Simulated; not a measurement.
# Re4, r2SCAN: a self-consistent calculation at fixed positions

Program: an electronic-structure code (development build), plane waves with its own PAW datasets. The cell matches entry 2104028 of the Crystallography Open Database, at 0.972 times its volume per atom.

## Input

Lengths are in Å, energies in eV and positions fractional. Keys for the starting density, mixing and convergence are left out.

```yaml
crystal:
  lattice:
    - [2.57864442, 0.0, 0.0]
    - [-2.57864442, 4.46634806, 0.0]
    - [0.0, 0.0, 4.12321568]
  atoms:
    - { symbol: Re, position: [0.33333, 0.333335, 0.25] }
    - { symbol: Re, position: [0.33333, 0.833335, 0.25] }
    - { symbol: Re, position: [0.66666, 0.166665, 0.75] }
    - { symbol: Re, position: [0.66666, 0.666665, 0.75] }
kpoints:
  mp_grid: { grid: [8, 4, 5], shift: [0.0, 0.0, 0.0] }
magnetization:
  spin_polarized: false
scf:
  occupations: { method: cold, width: 0.1234 }
hamiltonian:
  pseudopotentials: { kind: paw }
  xc: r2scan
basis:
  ecutwfc: 500
```

## Result

- Free energy: -43519.4050 eV per cell, -10879.8513 eV per atom (its zero depends on the PAW datasets)
- Energy extrapolated to zero smearing: -43519.4030 eV per cell
- Valence electrons: 60
- k-points at the start of the run: 39
- Spin: not polarised

Electrons near each atom are the smooth valence density's integral over a sphere (radii in Å: Re 1.40). The spheres may overlap, only waves up to 11 Å⁻¹ are summed, and the values aren't ionic charges.

| Atom | Electrons |
|---|---|
| Re 1 | 14.94 |
| Re 2 | 14.94 |
| Re 3 | 14.94 |
| Re 4 | 14.94 |

Long-wave Fourier components of the smooth valence density, as its integral over the cell times exp(-iG·r), in electrons:

| h k l | d, Å | Re | Im |
|---|---|---|---|
| 0 2 0 | 2.233 | -11.1 | 0.00 |
| 1 0 0 | 2.233 | -11.1 | 0.00 |
| 1 -2 0 | 2.233 | -11.1 | 0.00 |
| 0 0 2 | 2.062 | -19.3 | 0.00 |
| 0 2 1 | 1.964 | 15.2 | 0.00 |
| 0 2 -1 | 1.964 | -15.2 | 0.00 |
| 1 0 1 | 1.964 | -15.2 | 0.00 |
| 1 0 -1 | 1.964 | 15.2 | 0.00 |
| 1 -2 1 | 1.964 | 15.2 | 0.00 |
| 1 -2 -1 | 1.964 | -15.2 | 0.00 |
| 0 2 2 | 1.515 | 4.65 | 0.00 |
| 0 2 -2 | 1.515 | 4.65 | 0.00 |
| 1 0 2 | 1.515 | 4.65 | 0.00 |
| 1 0 -2 | 1.515 | 4.65 | 0.00 |

This state isn't known to be the ground state.
